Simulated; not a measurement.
# HoH2, PBE: a self-consistent calculation at fixed positions

Program: an electronic-structure code (development build), plane waves with its own PAW datasets. The cell is a known structure type with other elements put in, then strained and with its atoms displaced. It was generated, and needn't be a real material.

## Input

Lengths are in Å, energies in eV and positions fractional. Keys for the starting density, mixing and convergence are left out.

```yaml
crystal:
  lattice:
    - [-0.010689, 2.563, 2.549348]
    - [2.560211, -0.002245, 2.540904]
    - [2.563414, 2.557759, -0.005448]
  atoms:
    - { symbol: Ho, position: [0.059366, 0.98058, 0.054607] }
    - { symbol: H, position: [0.221897, 0.284227, 0.252949] }
    - { symbol: H, position: [0.711916, 0.767707, 0.823334] }
kpoints:
  mp_grid: { grid: [6, 6, 6], shift: [0.5, 0.0, 0.0] }
magnetization:
  spin_polarized: false
scf:
  occupations: { method: fermi_dirac }
  lower_state_search: "off"
hamiltonian:
  pseudopotentials: { kind: paw }
  xc: pbe
basis:
  ecutwfc: 420
```

## Result

- Free energy: -11350.0991 eV per cell, -3783.3664 eV per atom (its zero depends on the PAW datasets)
- Energy extrapolated to zero smearing: -11349.7761 eV per cell
- Valence electrons: 23
- k-points at the start of the run: 108
- Spin: not polarised

Electrons near each atom are the smooth valence density's integral over a sphere (radii in Å: Ho 1.40, H 0.66). The spheres may overlap, only waves up to 11 Å⁻¹ are summed, and the values aren't ionic charges.

| Atom | Electrons |
|---|---|
| Ho 1 | 19.07 |
| H 2 | 0.72 |
| H 3 | 0.72 |

Long-wave Fourier components of the smooth valence density, as the integral over the cell of the density times exp(-iG·r), in electrons:

| h k l | d, Å | Re | Im |
|---|---|---|---|
| 1 0 0 | 2.964 | 12.5 | -4.90 |
| 0 0 1 | 2.956 | 13.0 | -4.61 |
| 0 1 0 | 2.951 | 13.3 | 1.63 |
| 1 1 1 | 2.948 | 10.9 | -7.45 |
| 0 1 1 | 2.567 | 10.5 | -2.11 |
| 1 0 1 | 2.562 | 7.74 | -7.92 |
| 1 1 0 | 2.548 | 10.3 | -3.05 |
| 1 -1 0 | 1.816 | 8.11 | -3.64 |
| 1 0 -1 | 1.813 | 9.04 | 0.11 |
| 1 1 2 | 1.811 | 5.62 | -7.01 |
| 2 1 1 | 1.807 | 5.53 | -6.79 |
| 0 1 -1 | 1.805 | 8.18 | 3.76 |
| 1 2 1 | 1.804 | 8.12 | -4.04 |
| 1 -1 -1 | 1.550 | 6.42 | -0.89 |

This state isn't known to be the ground state. Spin polarisation was switched off, and a magnetic state may lie much lower.
